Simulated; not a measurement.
# ReO6MgSr2, r2SCAN +U: a self-consistent calculation at fixed positions

Program: an electronic-structure code (development build), plane waves with its own PAW datasets. The cell is strained, with displaced atoms. It was generated, and needn't be a real material.

## Input

Lengths are in Å, energies in eV and positions fractional. Keys for the starting density, mixing and convergence are left out.

```yaml
crystal:
  lattice:
    - [0.144854, 5.515877, 0.101889]
    - [5.695203, 0.144854, -0.014055]
    - [2.930024, 2.757909, -3.872837]
  atoms:
    - { symbol: Re, position: [0.008372, 0.023694, 0.994154] }
    - { symbol: O, position: [0.276064, 0.277405, 0.950544] }
    - { symbol: O, position: [0.265394, 0.747159, 0.008444] }
    - { symbol: O, position: [0.750985, 0.754274, 0.991114] }
    - { symbol: O, position: [0.728337, 0.25064, 0.992075] }
    - { symbol: Mg, position: [0.507916, 0.514312, 0.976656] }
    - { symbol: O, position: [0.237581, 0.251944, 0.516116] }
    - { symbol: O, position: [0.727126, 0.748178, 0.52442] }
    - { symbol: Sr, position: [0.731667, 0.241883, 0.518716] }
    - { symbol: Sr, position: [0.270092, 0.753273, 0.48865] }
kpoints:
  mp_grid: { grid: [4, 4, 5], shift: [0.0, 0.0, 0.0] }
magnetization:
  spin_polarized: false
scf:
  occupations: { method: fermi_dirac, width: 0.0127 }
  lower_state_search: "off"
hamiltonian:
  pseudopotentials: { kind: paw }
  xc: r2scan
  hubbard:
    projectors: all-electron-ortho-atomic
    sites: [{ species: Re, l: d, u_eff: 0.57 }]
basis:
  ecutwfc: 500
```

## Result

- Free energy: -23337.5884 eV per cell, -2333.7588 eV per atom (its zero depends on the PAW datasets)
- Energy extrapolated to zero smearing: -23337.5863 eV per cell
- Valence electrons: 81
- k-points at the start of the run: 42
- Spin: not polarised

Electrons near each atom are the smooth valence density's integral over a sphere (radii in Å: Re 1.40, O 0.95, Mg 1.40, Sr 1.40). The spheres may overlap, only waves up to 11 Å⁻¹ are summed, and the values aren't ionic charges.

| Atom | Electrons |
|---|---|
| Re 1 | 14.06 |
| O 2 | 5.75 |
| O 3 | 5.73 |
| O 4 | 5.68 |
| O 5 | 5.76 |
| Mg 6 | 10.91 |
| O 7 | 5.77 |
| O 8 | 5.75 |
| Sr 9 | 8.03 |
| Sr 10 | 8.03 |

Eigenvalues of the Hubbard occupation matrices (for one spin):

- Re 1 5d: 0.42 0.43 0.47 0.49 0.58

Long-wave Fourier components of the smooth valence density, as its integral over the cell times exp(-iG·r), in electrons:

| h k l | d, Å | Re | Im |
|---|---|---|---|
| 0 1 1 | 4.617 | 4.34 | -1.59 |
| 0 1 0 | 4.588 | 2.06 | -0.62 |
| 1 0 0 | 4.586 | -1.43 | -0.04 |
| 1 0 1 | 4.428 | 1.73 | -0.98 |
| 1 1 1 | 4.064 | 16.0 | -1.37 |
| 0 0 1 | 3.915 | 16.0 | 4.99 |
| 1 -1 0 | 3.858 | 16.1 | 2.68 |
| 1 1 0 | 2.852 | 14.4 | -1.58 |
| 0 2 1 | 2.845 | 14.1 | -3.22 |
| 1 -1 -1 | 2.791 | 14.0 | -3.92 |
| 1 1 2 | 2.788 | 14.0 | -0.30 |
| 2 0 1 | 2.754 | 14.1 | -0.07 |
| 1 -1 1 | 2.707 | 13.3 | 3.58 |
| 1 2 1 | 2.461 | 0.47 | -1.46 |

This state isn't known to be the ground state.
